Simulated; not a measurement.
# Cs4Zr2S6, a composed functional: a self-consistent calculation at fixed positions

Program: an electronic-structure code (development build), plane waves with its own PAW datasets. The cell is a known structure type with other elements put in, then strained and with its atoms displaced. It was generated, and needn't be a real material.

## Input

Lengths are in Å, energies in eV and positions fractional. Keys for the starting density, mixing and convergence are left out.

```yaml
crystal:
  lattice:
    - [6.517289, 4.50764, 0.278873]
    - [6.400457, -4.346986, -0.07938]
    - [-0.108877, -0.268859, -7.018069]
  atoms:
    - { symbol: Cs, position: [0.566961, 0.164545, 0.752398] }
    - { symbol: Cs, position: [0.456045, 0.841623, 0.279332] }
    - { symbol: Cs, position: [0.198936, 0.530315, 0.24237] }
    - { symbol: Cs, position: [0.797576, 0.510794, 0.727514] }
    - { symbol: Zr, position: [0.022775, 0.943863, 0.722814] }
    - { symbol: Zr, position: [0.936435, 0.051327, 0.246183] }
    - { symbol: S, position: [0.094517, 0.149388, 0.993038] }
    - { symbol: S, position: [0.862405, 0.876941, 0.458143] }
    - { symbol: S, position: [0.824622, 0.863082, 0.991542] }
    - { symbol: S, position: [0.179343, 0.12063, 0.487845] }
    - { symbol: S, position: [0.322047, 0.666841, 0.763367] }
    - { symbol: S, position: [0.645806, 0.336119, 0.265034] }
kpoints:
  mp_grid: { grid: [3, 3, 3], shift: [0.0, 0.5, 0.5] }
magnetization:
  spin_polarized: false
scf:
  occupations: { method: fermi_dirac }
  lower_state_search: "off"
hamiltonian:
  pseudopotentials: { kind: paw }
  xc:
    exchange: { pbe: { weight: 1.0, kappa: 1.053, mu: 0.1424 } }
    correlation: { pbe: { weight: 1.0, beta: 0.0799 } }
basis:
  ecutwfc: 420
```

## Result

- Free energy: -35957.1414 eV per cell, -2996.4285 eV per atom (its zero depends on the PAW datasets)
- Energy extrapolated to zero smearing: -35957.1408 eV per cell
- Valence electrons: 96
- k-points at the start of the run: 14
- Spin: not polarised

Electrons near each atom are the smooth valence density's integral over a sphere (radii in Å: Cs 1.40, Zr 1.40, S 1.32). The spheres may overlap, only waves up to 11 Å⁻¹ are summed, and the values aren't ionic charges.

| Atom | Electrons |
|---|---|
| Cs 1 | 6.73 |
| Cs 2 | 6.72 |
| Cs 3 | 6.70 |
| Cs 4 | 6.70 |
| Zr 5 | 9.97 |
| Zr 6 | 10.16 |
| S 7 | 5.33 |
| S 8 | 5.64 |
| S 9 | 5.35 |
| S 10 | 5.28 |
| S 11 | 5.19 |
| S 12 | 5.21 |

Long-wave Fourier components of the smooth valence density, as its integral over the cell times exp(-iG·r), in electrons:

| h k l | d, Å | Re | Im |
|---|---|---|---|
| 1 0 0 | 7.372 | 17.5 | 3.95 |
| 0 1 0 | 7.210 | 21.5 | 1.77 |
| 0 0 1 | 6.999 | -3.13 | -1.38 |
| 1 1 0 | 6.455 | 20.2 | 4.21 |
| 1 0 -1 | 5.297 | 2.69 | 0.59 |
| 0 1 1 | 5.145 | -4.83 | -2.10 |
| 0 1 -1 | 4.907 | 0.98 | 0.23 |
| 1 0 1 | 4.880 | -1.00 | 1.96 |
| 1 1 -1 | 4.816 | -0.41 | 1.89 |
| 1 1 1 | 4.677 | -0.88 | 0.88 |
| 1 -1 0 | 4.416 | 13.7 | 2.27 |
| 2 1 0 | 3.905 | 3.76 | 1.37 |
| 1 -1 -1 | 3.874 | -15.8 | 4.71 |
| 1 2 0 | 3.833 | 5.24 | 0.27 |

This state isn't known to be the ground state.
